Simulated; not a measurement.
# Nb2P2S2In2Te2, a composed functional: a self-consistent calculation at fixed positions

Program: an electronic-structure code (development build), plane waves with its own PAW datasets. The cell is a stack of two films. It was generated, and needn't be a real material.

## Input

Lengths are in Å, energies in eV and positions fractional. Keys for the starting density, mixing and convergence are left out.

```yaml
crystal:
  lattice:
    - [3.516584, -0.053936, 0.116297]
    - [0.063785, -4.200496, 0.075216]
    - [0.446449, -0.24416, 14.32007]
  atoms:
    - { symbol: Nb, position: [0.100632, 0.589672, 0.069758], spin: 1.0 }
    - { symbol: Nb, position: [0.617112, 0.033957, 0.309361], spin: 1.0 }
    - { symbol: P, position: [0.05813, 0.801237, 0.425588] }
    - { symbol: P, position: [0.089959, 0.233312, 0.426507] }
    - { symbol: S, position: [0.004988, 0.088396, 0.15535] }
    - { symbol: S, position: [0.624182, 0.53179, 0.213827] }
    - { symbol: In, position: [0.012859, 0.15052, 0.581257] }
    - { symbol: In, position: [0.105588, 0.103435, 0.824238] }
    - { symbol: Te, position: [0.604602, 0.666248, 0.702264] }
    - { symbol: Te, position: [0.57874, 0.646348, 0.938237] }
kpoints:
  mp_grid: { grid: [5, 4, 2], shift: [0.5, 0.5, 0.0] }
magnetization:
  spin_polarized: true
scf:
  occupations: { method: fermi_dirac }
hamiltonian:
  pseudopotentials: { kind: paw }
  xc: { exchange: r2scan, correlation: pbe }
basis:
  ecutwfc: 500
```

## Result

- Free energy: -37666.8578 eV per cell, -3766.6858 eV per atom (its zero depends on the PAW datasets)
- Energy extrapolated to zero smearing: -37666.7561 eV per cell
- Valence electrons: 106
- k-points at the start of the run: 20
- Spin: collinear
- Total spin moment of the cell: about 0.3 μB

Electrons near each atom are the smooth valence density's integral over a sphere (radii in Å: Nb 1.40, P 1.39, S 1.32, In 1.40, Te 1.40). The spheres may overlap, only waves up to 11 Å⁻¹ are summed, and the values aren't ionic charges. The spin moments are the program's own, from other spheres that don't overlap.

| Atom | Electrons | Spin moment, μB |
|---|---|---|
| Nb 1 | 11.48 | 0.14 |
| Nb 2 | 11.38 | 0.03 |
| P 3 | 5.36 | 0.00 |
| P 4 | 5.59 | 0.00 |
| S 5 | 5.60 | -0.01 |
| S 6 | 5.57 | 0.00 |
| In 7 | 11.57 | 0.00 |
| In 8 | 11.38 | 0.00 |
| Te 9 | 14.13 | 0.00 |
| Te 10 | 14.43 | 0.00 |

Long-wave Fourier components of the smooth valence density, as its integral over the cell times exp(-iG·r), in electrons:

| h k l | d, Å | Re | Im |
|---|---|---|---|
| 0 0 1 | 14.291 | 7.25 | 6.41 |
| 0 0 2 | 7.146 | -5.15 | -0.01 |
| 0 0 3 | 4.764 | 7.65 | 2.72 |
| 0 1 0 | 4.197 | 1.85 | 7.83 |
| 0 1 1 | 4.064 | -21.3 | 10.4 |
| 0 1 -1 | 3.991 | -11.0 | 17.0 |
| 0 1 2 | 3.673 | -8.63 | 12.0 |
| 0 0 4 | 3.573 | -4.94 | -1.18 |
| 0 1 -2 | 3.567 | -9.84 | -8.00 |
| 1 0 0 | 3.510 | 3.15 | 6.34 |
| 1 0 1 | 3.460 | -4.13 | -3.76 |
| 1 0 -1 | 3.360 | -6.01 | -1.72 |
| 1 0 2 | 3.233 | 10.5 | -18.8 |
| 0 1 3 | 3.203 | -1.53 | 22.0 |

This state isn't known to be the ground state.
